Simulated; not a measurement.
# Mn2IrO3, HSE06: a self-consistent calculation at fixed positions

Program: an electronic-structure code (development build), plane waves with its own PAW datasets. The cell is a known structure type with other elements put in, then strained and with its atoms displaced. It was generated, and needn't be a real material.

## Input

Lengths are in Å, energies in eV and positions fractional. Keys for the starting density, mixing and convergence are left out.

```yaml
crystal:
  lattice:
    - [2.754788, 4.586532, -0.113921]
    - [-2.621674, 4.509678, -0.107488]
    - [-0.004326, -0.085957, 3.539609]
  atoms:
    - { symbol: Mn, position: [0.32993, 0.344241, 0.482334], spin: 4.5 }
    - { symbol: Mn, position: [0.657788, 0.661702, 0.491607], spin: 4.5 }
    - { symbol: Ir, position: [0.000465, 0.0075, 0.000206], spin: 1.0 }
    - { symbol: O, position: [0.496647, 0.50724, 0.992742] }
    - { symbol: O, position: [0.49311, 0.996629, 0.007588] }
    - { symbol: O, position: [0.002646, 0.501068, 0.993243] }
kpoints:
  mp_grid: { grid: [4, 4, 5], shift: [0, 0, 0] }
magnetization:
  spin_polarized: true
scf:
  occupations: { method: fermi_dirac, width: 0.0175 }
hamiltonian:
  pseudopotentials: { kind: paw }
  xc: hse06
basis:
  ecutwfc: 420
```

## Result

- Free energy: -21427.9894 eV per cell, -3571.3316 eV per atom (its zero depends on the PAW datasets)
- Energy extrapolated to zero smearing: -21427.9891 eV per cell
- Valence electrons: 65
- k-points at the start of the run: 42
- Spin: collinear
- Total spin moment of the cell: about 11.8 μB

Electrons near each atom are the smooth valence density's integral over a sphere (radii in Å: Mn 1.40, Ir 1.40, O 0.95). The spheres may overlap, only waves up to 11 Å⁻¹ are summed, and the values aren't ionic charges. The spin moments are the program's own, from other spheres that don't overlap.

| Atom | Electrons | Spin moment, μB |
|---|---|---|
| Mn 1 | 13.74 | 4.32 |
| Mn 2 | 13.75 | 4.27 |
| Ir 3 | 15.16 | 2.05 |
| O 4 | 5.54 | -0.04 |
| O 5 | 5.50 | -0.11 |
| O 6 | 5.53 | 0.08 |

Long-wave Fourier components of the smooth valence density, as its integral over the cell times exp(-iG·r), in electrons:

| h k l | d, Å | Re | Im |
|---|---|---|---|
| 1 0 0 | 4.686 | -4.86 | -0.97 |
| 0 1 0 | 4.569 | -5.64 | 0.02 |
| 1 1 0 | 4.543 | -3.13 | -1.23 |
| 0 0 1 | 3.537 | 3.74 | -1.65 |
| 1 0 -1 | 2.859 | 15.8 | -1.03 |
| 1 1 -1 | 2.859 | 13.2 | -1.47 |
| 0 1 -1 | 2.829 | 16.1 | -0.65 |
| 1 0 1 | 2.788 | 14.4 | 0.97 |
| 0 1 1 | 2.765 | 14.8 | -0.07 |
| 1 1 1 | 2.727 | 13.6 | 0.41 |
| 1 -1 0 | 2.687 | 24.0 | 1.72 |
| 2 1 0 | 2.672 | 23.8 | 1.27 |
| 1 2 0 | 2.607 | 23.3 | -1.01 |
| 2 0 0 | 2.343 | 10.2 | -0.34 |

This state isn't known to be the ground state.
